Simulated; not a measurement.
# BiSrLi2S4, B3LYP5: a self-consistent calculation at fixed positions

Program: an electronic-structure code (development build), plane waves with its own PAW datasets. The cell is a known structure type with other elements put in, at an estimated volume. It was generated, and needn't be a real material.

## Input

Lengths are in Å, energies in eV and positions fractional. Keys for the starting density, mixing and convergence are left out.

```yaml
crystal:
  lattice:
    - [-3.350198, 3.350198, 3.983612]
    - [3.350198, -3.350198, 3.983612]
    - [3.350198, 3.350198, -3.983612]
  atoms:
    - { symbol: Bi, position: [0.0, 0.0, 0.0] }
    - { symbol: Sr, position: [0.5, 0.5, 0.0] }
    - { symbol: Li, position: [0.25, 0.75, 0.5] }
    - { symbol: Li, position: [0.75, 0.25, 0.5] }
    - { symbol: S, position: [0.03526, 0.03526, 0.4132] }
    - { symbol: S, position: [0.96474, 0.37794, 0.0] }
    - { symbol: S, position: [0.62206, 0.62206, 0.5868] }
    - { symbol: S, position: [0.37794, 0.96474, 0.0] }
kpoints:
  mp_grid: { grid: [2, 2, 3], shift: [0, 0, 0] }
magnetization:
  spin_polarized: false
scf:
  occupations: { method: fermi_dirac }
hamiltonian:
  pseudopotentials: { kind: paw }
  xc: b3lyp5
basis:
  ecutwfc: 420
```

## Result

The hybrid ran on the mesh above. Its free energy and density were then corrected to a 4×4×4 mesh, by adding the change that a BLYP run showed between the two meshes.

- Free energy: -19993.2577 eV per cell, -2499.1572 eV per atom (its zero depends on the PAW datasets)
- Valence electrons: 55
- k-points at the start of the run: 6
- Spin: not polarised

Electrons near each atom are the smooth valence density's integral over a sphere (radii in Å: Bi 1.40, Sr 1.40, Li 1.40, S 1.32). The spheres may overlap, only waves up to 11 Å⁻¹ are summed, and the values aren't ionic charges.

| Atom | Electrons |
|---|---|
| Bi 1 | 13.12 |
| Sr 2 | 7.96 |
| Li 3 | 2.77 |
| Li 4 | 2.77 |
| S 5 | 5.46 |
| S 6 | 5.46 |
| S 7 | 5.45 |
| S 8 | 5.46 |

Long-wave Fourier components of the smooth valence density, as its integral over the cell times exp(-iG·r), in electrons:

| h k l | d, Å | Re | Im |
|---|---|---|---|
| 0 1 0 | 5.128 | 6.73 | 0.00 |
| 0 1 -1 | 5.128 | 6.73 | 0.00 |
| 1 0 0 | 5.128 | 6.73 | 0.00 |
| 1 0 -1 | 5.128 | 6.73 | 0.00 |
| 0 0 1 | 4.738 | 14.6 | 0.00 |
| 1 -1 0 | 4.738 | 14.6 | 0.00 |
| 1 1 -1 | 3.984 | 3.16 | 0.00 |
| 1 -1 -1 | 3.350 | 6.80 | 0.00 |
| 1 -1 1 | 3.350 | 6.80 | 0.00 |
| 0 2 -1 | 3.049 | 16.0 | 8.69 |
| 1 1 0 | 3.049 | 16.0 | -8.70 |
| 1 1 -2 | 3.049 | 16.0 | -8.69 |
| 2 0 -1 | 3.049 | 16.0 | 8.69 |
| 0 1 1 | 2.805 | 2.00 | -4.30 |

This state isn't known to be the ground state.
